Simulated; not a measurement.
# Ba2B2O6Li, a composed functional: a self-consistent calculation at fixed positions

Program: an electronic-structure code (development build), plane waves with its own PAW datasets. The cell is a known structure type with other elements put in, then strained and with its atoms displaced. It was generated, and needn't be a real material.

## Input

Lengths are in Å, energies in eV and positions fractional. Keys for the starting density, mixing and convergence are left out.

```yaml
crystal:
  lattice:
    - [2.639777, 4.525191, -0.02235]
    - [-2.611555, 4.508897, -0.019173]
    - [-0.012681, -3.03607, 5.421723]
  atoms:
    - { symbol: Ba, position: [0.230276, 0.211758, 0.674211] }
    - { symbol: Ba, position: [0.779662, 0.769252, 0.329081] }
    - { symbol: B, position: [0.387211, 0.418502, 0.223864] }
    - { symbol: B, position: [0.58589, 0.599193, 0.766037] }
    - { symbol: O, position: [0.260439, 0.707305, 0.230734] }
    - { symbol: O, position: [0.264181, 0.256261, 0.234903] }
    - { symbol: O, position: [0.70844, 0.262851, 0.239731] }
    - { symbol: O, position: [0.730356, 0.294452, 0.77408] }
    - { symbol: O, position: [0.29039, 0.737529, 0.765404] }
    - { symbol: O, position: [0.741526, 0.744931, 0.779116] }
    - { symbol: Li, position: [0.987503, 0.997554, 0.989455] }
kpoints:
  mp_grid: { grid: [4, 4, 4], shift: [0.0, 0.5, 0.0] }
magnetization:
  spin_polarized: false
scf:
  occupations: { method: cold, width: 0.0241 }
  lower_state_search: "off"
hamiltonian:
  pseudopotentials: { kind: paw }
  xc:
    exchange: { pbe: { weight: 1.0, kappa: 0.527, mu: 0.1341 } }
    correlation: lda
basis:
  ecutwfc: 420
```

## Result

- Free energy: -15781.6554 eV per cell, -1434.6959 eV per atom (its zero depends on the PAW datasets)
- Energy extrapolated to zero smearing: -15781.6553 eV per cell
- Valence electrons: 65
- k-points at the start of the run: 32
- Spin: not polarised

Electrons near each atom are the smooth valence density's integral over a sphere (radii in Å: Ba 1.40, B 1.15, O 0.95, Li 1.40). The spheres may overlap, only waves up to 11 Å⁻¹ are summed, and the values aren't ionic charges.

| Atom | Electrons |
|---|---|
| Ba 1 | 7.46 |
| Ba 2 | 7.45 |
| B 3 | 5.78 |
| B 4 | 5.75 |
| O 5 | 5.93 |
| O 6 | 5.89 |
| O 7 | 5.77 |
| O 8 | 5.82 |
| O 9 | 5.88 |
| O 10 | 5.91 |
| Li 11 | 3.43 |

Long-wave Fourier components of the smooth valence density, as its integral over the cell times exp(-iG·r), in electrons:

| h k l | d, Å | Re | Im |
|---|---|---|---|
| 0 0 1 | 5.408 | 0.58 | 0.14 |
| 1 0 0 | 4.377 | -3.40 | -0.17 |
| 1 1 -1 | 4.362 | -3.30 | 0.04 |
| 0 1 0 | 4.357 | -2.87 | 0.38 |
| 1 0 -1 | 3.979 | 3.99 | 0.83 |
| 0 1 -1 | 3.960 | 3.92 | -0.46 |
| 1 1 0 | 3.931 | 3.78 | 0.45 |
| 1 1 -2 | 3.032 | -3.63 | 0.02 |
| 1 0 1 | 3.020 | -3.78 | 0.17 |
| 0 1 1 | 3.016 | -3.98 | 0.91 |
| 0 0 2 | 2.704 | -28.0 | 1.41 |
| 1 0 -2 | 2.649 | 14.2 | 0.39 |
| 0 1 -2 | 2.642 | 12.0 | 0.09 |
| 1 -1 0 | 2.626 | 1.49 | -0.47 |

This state isn't known to be the ground state.
